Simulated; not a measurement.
# Pd2Cl6Cs2, r2SCAN: a self-consistent calculation at fixed positions

Program: an electronic-structure code (development build), plane waves with its own PAW datasets. The cell is a known structure type with other elements put in, at an estimated volume. It was generated, and needn't be a real material.

## Input

Lengths are in Å, energies in eV and positions fractional. Keys for the starting density, mixing and convergence are left out.

```yaml
crystal:
  lattice:
    - [5.31664549, 0.0, 0.0]
    - [0.0, 5.31664549, 0.0]
    - [0.0, 0.0, 10.63329098]
  atoms:
    - { symbol: Pd, position: [0.0, 0.0, 0.0], spin: 2.0 }
    - { symbol: Pd, position: [0.0, 0.0, 0.5], spin: -2.0 }
    - { symbol: Cl, position: [0.5, 0.0, 0.0] }
    - { symbol: Cl, position: [0.5, 0.0, 0.5] }
    - { symbol: Cl, position: [0.0, 0.5, 0.0] }
    - { symbol: Cl, position: [0.0, 0.5, 0.5] }
    - { symbol: Cl, position: [0.0, 0.0, 0.25] }
    - { symbol: Cl, position: [0.0, 0.0, 0.75] }
    - { symbol: Cs, position: [0.5, 0.5, 0.25] }
    - { symbol: Cs, position: [0.5, 0.5, 0.75] }
kpoints:
  mp_grid: { grid: [4, 4, 2], shift: [0.0, 0.0, 0.0] }
magnetization:
  spin_polarized: true
scf:
  occupations: { method: fermi_dirac, width: 0.0185 }
hamiltonian:
  pseudopotentials: { kind: paw }
  xc: r2scan
basis:
  ecutwfc: 500
```

## Result

- Free energy: -31857.0231 eV per cell, -3185.7023 eV per atom (its zero depends on the PAW datasets)
- Energy extrapolated to zero smearing: -31857.0209 eV per cell
- Valence electrons: 96
- k-points at the start of the run: 12
- Spin: collinear
- Total spin moment of the cell: about 0.0 μB

Electrons near each atom are the smooth valence density's integral over a sphere (radii in Å: Pd 1.40, Cl 1.28, Cs 1.40). The spheres may overlap, only waves up to 11 Å⁻¹ are summed, and the values aren't ionic charges. The spin moments are the program's own, from other spheres that don't overlap.

| Atom | Electrons | Spin moment, μB |
|---|---|---|
| Pd 1 | 16.78 | 0.64 |
| Pd 2 | 16.78 | -0.64 |
| Cl 3 | 6.15 | 0.05 |
| Cl 4 | 6.15 | -0.05 |
| Cl 5 | 6.15 | 0.05 |
| Cl 6 | 6.15 | -0.05 |
| Cl 7 | 6.16 | 0.00 |
| Cl 8 | 6.16 | 0.00 |
| Cs 9 | 6.67 | 0.00 |
| Cs 10 | 6.67 | 0.00 |

Long-wave Fourier components of the smooth valence density, as its integral over the cell times exp(-iG·r), in electrons:

| h k l | d, Å | Re | Im |
|---|---|---|---|
| 0 0 2 | 5.317 | 29.8 | 0.00 |
| 0 1 0 | 5.317 | 29.8 | 0.00 |
| 1 0 0 | 5.317 | 29.8 | 0.00 |
| 0 1 2 | 3.759 | 26.1 | 0.00 |
| 0 1 -2 | 3.759 | 26.1 | 0.00 |
| 1 0 2 | 3.759 | 26.1 | 0.00 |
| 1 0 -2 | 3.759 | 26.1 | 0.00 |
| 1 1 0 | 3.759 | 26.1 | 0.00 |
| 1 -1 0 | 3.759 | 26.1 | 0.00 |
| 1 1 2 | 3.070 | -4.37 | 0.00 |
| 1 1 -2 | 3.070 | -4.37 | 0.00 |
| 1 -1 2 | 3.070 | -4.37 | 0.00 |
| 1 -1 -2 | 3.070 | -4.37 | 0.00 |
| 0 0 4 | 2.658 | 42.5 | 0.00 |

This state isn't known to be the ground state.
